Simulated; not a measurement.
# Er3Ge2NiV3, a composed functional: a self-consistent calculation at fixed positions

Program: an electronic-structure code (development build), plane waves with its own PAW datasets. The cell is a known structure type with other elements put in, at an estimated volume. It was generated, and needn't be a real material.

## Input

Lengths are in Å, energies in eV and positions fractional. Keys for the starting density, mixing and convergence are left out.

```yaml
crystal:
  lattice:
    - [6.90216175, 0.0, 0.0]
    - [-3.45108037, 5.97744788, 0.0]
    - [0.0, 0.0, 4.18814548]
  atoms:
    - { symbol: Er, position: [0.0, 0.40859, 0.5] }
    - { symbol: Er, position: [0.40859, 0.0, 0.5] }
    - { symbol: Er, position: [0.59141, 0.59141, 0.5] }
    - { symbol: Ge, position: [0.6667, 0.3333, 0.0] }
    - { symbol: Ge, position: [0.3333, 0.6667, 0.0] }
    - { symbol: Ni, position: [0.0, 0.0, 0.5] }
    - { symbol: V, position: [0.7666, 0.0, 0.0] }
    - { symbol: V, position: [0.2334, 0.2334, 0.0] }
    - { symbol: V, position: [0.0, 0.7666, 0.0] }
kpoints:
  mp_grid: { grid: [3, 3, 4], shift: [0.0, 0.0, 0.0] }
magnetization:
  spin_polarized: false
scf:
  occupations: { method: fermi_dirac, width: 0.1093 }
  lower_state_search: "off"
hamiltonian:
  pseudopotentials: { kind: paw }
  xc:
    exchange: { pbe: { weight: 1.0, kappa: 0.869, mu: 0.1666 } }
    correlation: lda
basis:
  ecutwfc: 420
```

## Result

- Free energy: -59513.9555 eV per cell, -6612.6617 eV per atom (its zero depends on the PAW datasets)
- Energy extrapolated to zero smearing: -59512.9170 eV per cell
- Valence electrons: 151
- k-points at the start of the run: 12
- Spin: not polarised

Electrons near each atom are the smooth valence density's integral over a sphere (radii in Å: Er 1.40, Ge 1.40, Ni 1.38, V 1.40). The spheres may overlap, only waves up to 11 Å⁻¹ are summed, and the values aren't ionic charges.

| Atom | Electrons |
|---|---|
| Er 1 | 20.08 |
| Er 2 | 20.08 |
| Er 3 | 20.08 |
| Ge 4 | 13.19 |
| Ge 5 | 13.19 |
| Ni 6 | 17.73 |
| V 7 | 12.09 |
| V 8 | 12.09 |
| V 9 | 12.09 |

Long-wave Fourier components of the smooth valence density, as its integral over the cell times exp(-iG·r), in electrons:

| h k l | d, Å | Re | Im |
|---|---|---|---|
| 0 1 0 | 5.977 | 4.77 | 0.00 |
| 1 0 0 | 5.977 | 4.77 | 0.00 |
| 1 -1 0 | 5.977 | 4.75 | 0.00 |
| 0 0 1 | 4.188 | -14.2 | 0.00 |
| 1 1 0 | 3.451 | 8.44 | -15.4 |
| 1 -2 0 | 3.451 | 8.44 | -15.4 |
| 2 -1 0 | 3.451 | 8.44 | 15.4 |
| 0 1 1 | 3.430 | -3.22 | 0.00 |
| 0 1 -1 | 3.430 | -3.22 | 0.00 |
| 1 0 1 | 3.430 | -3.22 | 0.00 |
| 1 0 -1 | 3.430 | -3.22 | 0.00 |
| 1 -1 1 | 3.430 | -3.23 | 0.00 |
| 1 -1 -1 | 3.430 | -3.23 | 0.00 |
| 0 2 0 | 2.989 | 22.4 | 0.00 |

This state isn't known to be the ground state.
